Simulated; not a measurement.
# CuBC4N5BiCa3, a composed functional: a self-consistent calculation at fixed positions

Program: an electronic-structure code (development build), plane waves with its own PAW datasets. The cell is a stack of two films. It was generated, and needn't be a real material.

## Input

Lengths are in Å, energies in eV and positions fractional. Keys for the starting density, mixing and convergence are left out.

```yaml
crystal:
  lattice:
    - [5.410556, 0.010156, 0.036235]
    - [0.010156, 5.18094, 0.062169]
    - [0.077268, 0.13257, 10.903414]
  atoms:
    - { symbol: Cu, position: [0.303473, 0.31497, 0.319146] }
    - { symbol: B, position: [0.802527, 0.807251, 0.046565] }
    - { symbol: C, position: [0.972758, 0.64626, 0.139504] }
    - { symbol: C, position: [0.632493, 0.979887, 0.137857] }
    - { symbol: C, position: [0.969966, 0.984245, 0.501967] }
    - { symbol: C, position: [0.635334, 0.644604, 0.499764] }
    - { symbol: "N", position: [0.092518, 0.524749, 0.201384] }
    - { symbol: "N", position: [0.511763, 0.101291, 0.206006] }
    - { symbol: "N", position: [0.090949, 0.109168, 0.434378] }
    - { symbol: "N", position: [0.513334, 0.52035, 0.436864] }
    - { symbol: "N", position: [0.654414, 0.621715, 0.654032] }
    - { symbol: Bi, position: [0.152508, 0.119142, 0.851986] }
    - { symbol: Ca, position: [0.153766, 0.619086, 0.65896] }
    - { symbol: Ca, position: [0.661358, 0.121632, 0.656744] }
    - { symbol: Ca, position: [0.653069, 0.614135, 0.857022] }
kpoints:
  mp_grid: { grid: [4, 4, 2], shift: [0.0, 0.5, 0.5] }
magnetization:
  spin_polarized: false
scf:
  occupations: { method: fermi_dirac }
  lower_state_search: "off"
hamiltonian:
  pseudopotentials: { kind: paw }
  xc:
    exchange: { pbe: { weight: 1.0, kappa: 0.576, mu: 0.2522 } }
    correlation: pbe
basis:
  ecutwfc: 420
```

## Result

- Free energy: -27617.8889 eV per cell, -1841.1926 eV per atom (its zero depends on the PAW datasets)
- Energy extrapolated to zero smearing: -27617.8614 eV per cell
- Valence electrons: 108
- k-points at the start of the run: 16
- Spin: not polarised

Electrons near each atom are the smooth valence density's integral over a sphere (radii in Å: Cu 1.40, B 1.15, C 1.06, N 1.02, Bi 1.40, Ca 1.40). The spheres may overlap, only waves up to 11 Å⁻¹ are summed, and the values aren't ionic charges.

| Atom | Electrons |
|---|---|
| Cu 1 | 18.78 |
| B 2 | 3.03 |
| C 3 | 4.88 |
| C 4 | 4.64 |
| C 5 | 4.59 |
| C 6 | 4.60 |
| N 7 | 5.41 |
| N 8 | 5.27 |
| N 9 | 5.30 |
| N 10 | 5.32 |
| N 11 | 4.74 |
| Bi 12 | 12.87 |
| Ca 13 | 8.38 |
| Ca 14 | 8.45 |
| Ca 15 | 8.56 |

Long-wave Fourier components of the smooth valence density, as its integral over the cell times exp(-iG·r), in electrons:

| h k l | d, Å | Re | Im |
|---|---|---|---|
| 0 0 1 | 10.900 | -12.6 | 1.78 |
| 0 0 2 | 5.450 | -18.5 | 7.50 |
| 1 0 0 | 5.410 | -3.89 | -11.5 |
| 0 1 0 | 5.180 | -5.59 | -11.7 |
| 1 0 1 | 4.873 | -9.27 | 9.97 |
| 1 0 -1 | 4.820 | 20.5 | -0.53 |
| 0 1 1 | 4.723 | -7.24 | 11.5 |
| 0 1 -1 | 4.635 | 20.8 | 0.23 |
| 1 0 2 | 3.866 | 25.7 | 11.9 |
| 1 0 -2 | 3.813 | -16.2 | 15.5 |
| 0 1 2 | 3.801 | 25.4 | 11.4 |
| 1 1 0 | 3.748 | -16.2 | 6.99 |
| 1 -1 0 | 3.735 | 28.3 | 0.19 |
| 0 1 -2 | 3.710 | -13.8 | 14.3 |

This state isn't known to be the ground state.
